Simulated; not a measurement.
# Br4Be2, r2SCAN: a self-consistent calculation at fixed positions

Program: an electronic-structure code (development build), plane waves with its own PAW datasets. The cell is strained, with displaced atoms. It was generated, and needn't be a real material.

## Input

Lengths are in Å, energies in eV and positions fractional. Keys for the starting density, mixing and convergence are left out.

```yaml
crystal:
  lattice:
    - [-0.187525, 0.205469, 5.606338]
    - [5.874298, -0.193045, -0.188405]
    - [2.850571, 4.951132, -2.704524]
  atoms:
    - { symbol: Br, position: [0.105036, 0.101756, 0.226487] }
    - { symbol: Br, position: [0.905594, 0.876649, 0.780484] }
    - { symbol: Br, position: [0.400418, 0.325772, 0.776078] }
    - { symbol: Br, position: [0.619504, 0.642494, 0.244348] }
    - { symbol: Be, position: [0.231135, 0.014831, 0.998862] }
    - { symbol: Be, position: [0.769857, 0.999903, 0.006871] }
kpoints:
  mp_grid: { grid: [4, 4, 4], shift: [0.0, 0.5, 0.5] }
magnetization:
  spin_polarized: false
scf:
  occupations: { method: fermi_dirac }
  lower_state_search: "off"
hamiltonian:
  pseudopotentials: { kind: paw }
  xc: r2scan
basis:
  ecutwfc: 500
```

## Result

- Free energy: -11364.4690 eV per cell, -1894.0782 eV per atom (its zero depends on the PAW datasets)
- Energy extrapolated to zero smearing: -11364.4690 eV per cell
- Valence electrons: 32
- k-points at the start of the run: 32
- Spin: not polarised

Electrons near each atom are the smooth valence density's integral over a sphere (radii in Å: Br 1.40, Be 1.31). The spheres may overlap, only waves up to 11 Å⁻¹ are summed, and the values aren't ionic charges.

| Atom | Electrons |
|---|---|
| Br 1 | 6.26 |
| Br 2 | 6.18 |
| Br 3 | 6.14 |
| Br 4 | 6.09 |
| Be 5 | 2.08 |
| Be 6 | 2.00 |

Long-wave Fourier components of the smooth valence density, as its integral over the cell times exp(-iG·r), in electrons:

| h k l | d, Å | Re | Im |
|---|---|---|---|
| 0 1 0 | 5.233 | 4.52 | -0.08 |
| 0 0 1 | 5.132 | 5.15 | -0.17 |
| 1 0 0 | 5.060 | 0.64 | 0.26 |
| 0 1 1 | 4.951 | 5.00 | -0.03 |
| 1 0 -1 | 4.767 | 0.18 | -0.14 |
| 1 -1 -1 | 4.173 | -0.73 | 0.14 |
| 1 1 0 | 3.923 | 1.15 | 0.01 |
| 1 -1 0 | 3.406 | 13.9 | -1.79 |
| 1 1 1 | 3.127 | -11.6 | 0.08 |
| 1 1 -1 | 3.107 | 12.1 | 0.94 |
| 1 -1 -2 | 3.092 | -11.7 | 0.56 |
| 0 1 -1 | 3.040 | 0.14 | -0.55 |
| 1 0 1 | 3.014 | 0.87 | -0.31 |
| 0 2 1 | 2.928 | -9.30 | -1.38 |

This state isn't known to be the ground state.
